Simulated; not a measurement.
# Zn12Gd, r2SCAN: a self-consistent calculation at fixed positions

Program: an electronic-structure code (development build), plane waves with its own PAW datasets. The cell is a known structure type with other elements put in, then strained and with its atoms displaced. It was generated, and needn't be a real material.

## Input

Lengths are in Å, energies in eV and positions fractional. Keys for the starting density, mixing and convergence are left out.

```yaml
crystal:
  lattice:
    - [-0.063569, -0.060204, 5.24814]
    - [4.453112, -4.566676, 2.621194]
    - [4.531502, 4.581497, -2.729856]
  atoms:
    - { symbol: Zn, position: [0.948053, 0.34824, 0.329349] }
    - { symbol: Zn, position: [0.375713, 0.595087, 0.334822] }
    - { symbol: Zn, position: [0.029884, 0.652552, 0.660869] }
    - { symbol: Zn, position: [0.661964, 0.356062, 0.672874] }
    - { symbol: Gd, position: [0.959189, 0.005868, 0.979236] }
    - { symbol: Zn, position: [0.50402, 0.783849, 0.762653] }
    - { symbol: Zn, position: [0.3107, 0.211516, 0.812864] }
    - { symbol: Zn, position: [0.48785, 0.236167, 0.194778] }
    - { symbol: Zn, position: [0.726092, 0.77486, 0.219367] }
    - { symbol: Zn, position: [0.484515, 0.94844, 0.513387] }
    - { symbol: Zn, position: [0.457181, 0.496791, 0.01173] }
    - { symbol: Zn, position: [0.017881, 0.031404, 0.523276] }
    - { symbol: Zn, position: [0.946884, 0.511305, 0.991805] }
kpoints:
  mp_grid: { grid: [4, 3, 3], shift: [0.0, 0.5, 0.5] }
magnetization:
  spin_polarized: false
scf:
  occupations: { method: methfessel_paxton, width: 0.1233 }
hamiltonian:
  pseudopotentials: { kind: paw }
  xc: r2scan
basis:
  ecutwfc: 500
```

## Result

- Free energy: -49246.5199 eV per cell, -3788.1938 eV per atom (its zero depends on the PAW datasets)
- Energy extrapolated to zero smearing: -49246.5285 eV per cell
- Valence electrons: 162
- k-points at the start of the run: 19
- Spin: not polarised

Electrons near each atom are the smooth valence density's integral over a sphere (radii in Å: Zn 1.40, Gd 1.40). The spheres may overlap, only waves up to 11 Å⁻¹ are summed, and the values aren't ionic charges.

| Atom | Electrons |
|---|---|
| Zn 1 | 11.23 |
| Zn 2 | 11.31 |
| Zn 3 | 11.18 |
| Zn 4 | 11.23 |
| Gd 5 | 15.82 |
| Zn 6 | 11.53 |
| Zn 7 | 11.44 |
| Zn 8 | 11.49 |
| Zn 9 | 11.20 |
| Zn 10 | 11.50 |
| Zn 11 | 11.64 |
| Zn 12 | 11.41 |
| Zn 13 | 11.52 |

Long-wave Fourier components of the smooth valence density, as its integral over the cell times exp(-iG·r), in electrons:

| h k l | d, Å | Re | Im |
|---|---|---|---|
| 0 0 1 | 6.397 | 4.77 | 4.22 |
| 0 1 0 | 6.379 | -6.00 | -1.13 |
| 1 1 -1 | 4.588 | -4.68 | 12.6 |
| 1 0 -1 | 4.578 | -4.13 | 0.88 |
| 0 1 -1 | 4.543 | -8.32 | -13.5 |
| 1 0 0 | 4.499 | -5.31 | 4.97 |
| 0 1 1 | 4.491 | -13.8 | 2.76 |
| 1 1 0 | 4.483 | 2.55 | -2.07 |
| 1 1 -2 | 3.260 | 5.07 | -0.67 |
| 1 0 -2 | 3.247 | 11.8 | -6.41 |
| 1 2 -1 | 3.220 | 13.9 | 9.22 |
| 1 -1 -1 | 3.210 | 7.74 | 1.19 |
| 0 0 2 | 3.199 | -2.36 | -2.88 |
| 1 -1 0 | 3.191 | 10.2 | 1.41 |

This state isn't known to be the ground state.
